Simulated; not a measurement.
# PScLuO2, LDA: a self-consistent calculation at fixed positions

Program: an electronic-structure code (development build), plane waves with its own PAW datasets. The cell is a stack of two films. It was generated, and needn't be a real material.

## Input

Lengths are in Å, energies in eV and positions fractional. Keys for the starting density, mixing and convergence are left out.

```yaml
crystal:
  lattice:
    - [3.656423, 0.055216, 0.044219]
    - [1.87603, 3.328052, -0.011741]
    - [0.079453, -0.070232, 6.934186]
  atoms:
    - { symbol: P, position: [0.371915, 0.20648, 0.107617] }
    - { symbol: Sc, position: [0.032124, 0.859752, 0.333044] }
    - { symbol: Lu, position: [0.416029, 0.437757, 0.701664] }
    - { symbol: O, position: [0.779828, 0.793113, 0.80073] }
    - { symbol: O, position: [0.071694, 0.143246, 0.56338] }
kpoints:
  mp_grid: { grid: [6, 6, 3], shift: [0.0, 0.0, 0.0] }
magnetization:
  spin_polarized: false
scf:
  occupations: { method: fermi_dirac, width: 0.0715 }
  lower_state_search: "off"
hamiltonian:
  pseudopotentials: { kind: paw }
  xc: lda
basis:
  ecutwfc: 420
```

## Result

- Free energy: -18422.8365 eV per cell, -3684.5673 eV per atom (its zero depends on the PAW datasets)
- Energy extrapolated to zero smearing: -18422.8035 eV per cell
- Valence electrons: 53
- k-points at the start of the run: 56
- Spin: not polarised

Electrons near each atom are the smooth valence density's integral over a sphere (radii in Å: P 1.39, Sc 1.40, Lu 1.40, O 0.95). The spheres may overlap, only waves up to 11 Å⁻¹ are summed, and the values aren't ionic charges.

| Atom | Electrons |
|---|---|
| P 1 | 4.25 |
| Sc 2 | 9.79 |
| Lu 3 | 23.08 |
| O 4 | 5.61 |
| O 5 | 5.66 |

Long-wave Fourier components of the smooth valence density, as its integral over the cell times exp(-iG·r), in electrons:

| h k l | d, Å | Re | Im |
|---|---|---|---|
| 0 0 1 | 6.932 | -11.8 | 18.5 |
| 0 0 2 | 3.466 | -19.0 | -7.46 |
| 0 1 0 | 3.299 | -7.57 | -2.88 |
| 1 1 0 | 3.238 | 11.1 | 16.9 |
| 1 0 0 | 3.157 | -5.11 | -9.10 |
| 0 1 -1 | 3.003 | -5.75 | 19.7 |
| 0 1 1 | 2.955 | 7.33 | -13.6 |
| 1 1 1 | 2.946 | -18.0 | 2.41 |
| 1 1 -1 | 2.921 | 0.47 | -3.88 |
| 1 0 1 | 2.907 | -0.02 | -10.6 |
| 1 0 -1 | 2.840 | -5.66 | 21.2 |
| 0 1 -2 | 2.415 | 22.2 | -11.9 |
| 1 1 2 | 2.379 | -5.37 | -18.6 |
| 1 0 2 | 2.370 | 2.51 | 12.5 |

This state isn't known to be the ground state.
